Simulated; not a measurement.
# Tl8Pb4, PBE: a self-consistent calculation at fixed positions

Program: an electronic-structure code (development build), plane waves with its own PAW datasets. The cell is a known structure type with other elements put in, at an estimated volume. It was generated, and needn't be a real material.

## Input

Lengths are in Å, energies in eV and positions fractional. Keys for the starting density, mixing and convergence are left out.

```yaml
crystal:
  lattice:
    - [8.028233, 0.0, 0.0]
    - [0.0, 9.503579, 0.0]
    - [0.0, 0.0, 4.713835]
  atoms:
    - { symbol: Tl, position: [0.8576, 0.0778, 0.25] }
    - { symbol: Tl, position: [0.1424, 0.9222, 0.75] }
    - { symbol: Tl, position: [0.3576, 0.4222, 0.25] }
    - { symbol: Tl, position: [0.6424, 0.5778, 0.75] }
    - { symbol: Tl, position: [0.4807, 0.8376, 0.25] }
    - { symbol: Tl, position: [0.5193, 0.1624, 0.75] }
    - { symbol: Tl, position: [0.9807, 0.6624, 0.25] }
    - { symbol: Tl, position: [0.0193, 0.3376, 0.75] }
    - { symbol: Pb, position: [0.2657, 0.0884, 0.25] }
    - { symbol: Pb, position: [0.7343, 0.9116, 0.75] }
    - { symbol: Pb, position: [0.7657, 0.4116, 0.25] }
    - { symbol: Pb, position: [0.2343, 0.5884, 0.75] }
kpoints:
  mp_grid: { grid: [3, 2, 4], shift: [0.0, 0.5, 0.5] }
magnetization:
  spin_polarized: false
scf:
  occupations: { method: fermi_dirac }
  lower_state_search: "off"
hamiltonian:
  pseudopotentials: { kind: paw }
  xc: pbe
basis:
  ecutwfc: 420
```

## Result

- Free energy: -139176.6571 eV per cell, -11598.0548 eV per atom (its zero depends on the PAW datasets)
- Energy extrapolated to zero smearing: -139176.5542 eV per cell
- Valence electrons: 160
- k-points at the start of the run: 4
- Spin: not polarised

Electrons near each atom are the smooth valence density's integral over a sphere (radii in Å: Tl 1.40, Pb 1.40). The spheres may overlap, only waves up to 11 Å⁻¹ are summed, and the values aren't ionic charges.

| Atom | Electrons |
|---|---|
| Tl 1 | 11.29 |
| Tl 2 | 11.29 |
| Tl 3 | 11.29 |
| Tl 4 | 11.29 |
| Tl 5 | 11.26 |
| Tl 6 | 11.26 |
| Tl 7 | 11.26 |
| Tl 8 | 11.26 |
| Pb 9 | 12.08 |
| Pb 10 | 12.08 |
| Pb 11 | 12.08 |
| Pb 12 | 12.08 |

Long-wave Fourier components of the smooth valence density, as its integral over the cell times exp(-iG·r), in electrons:

| h k l | d, Å | Re | Im |
|---|---|---|---|
| 1 1 0 | 6.133 | -2.44 | 0.00 |
| 1 -1 0 | 6.133 | -2.44 | 0.00 |
| 0 2 0 | 4.752 | 22.9 | 0.00 |
| 0 1 1 | 4.223 | -6.82 | 0.00 |
| 0 1 -1 | 4.223 | 6.82 | 0.00 |
| 1 2 0 | 4.089 | -7.41 | 0.00 |
| 1 -2 0 | 4.089 | 7.41 | 0.00 |
| 2 0 0 | 4.014 | -10.8 | 0.00 |
| 1 1 1 | 3.737 | -9.64 | 0.00 |
| 1 1 -1 | 3.737 | 9.64 | 0.00 |
| 1 -1 1 | 3.737 | -9.64 | 0.00 |
| 1 -1 -1 | 3.737 | 9.64 | 0.00 |
| 2 1 0 | 3.698 | 12.2 | 0.00 |
| 2 -1 0 | 3.698 | -12.2 | 0.00 |

This state isn't known to be the ground state.
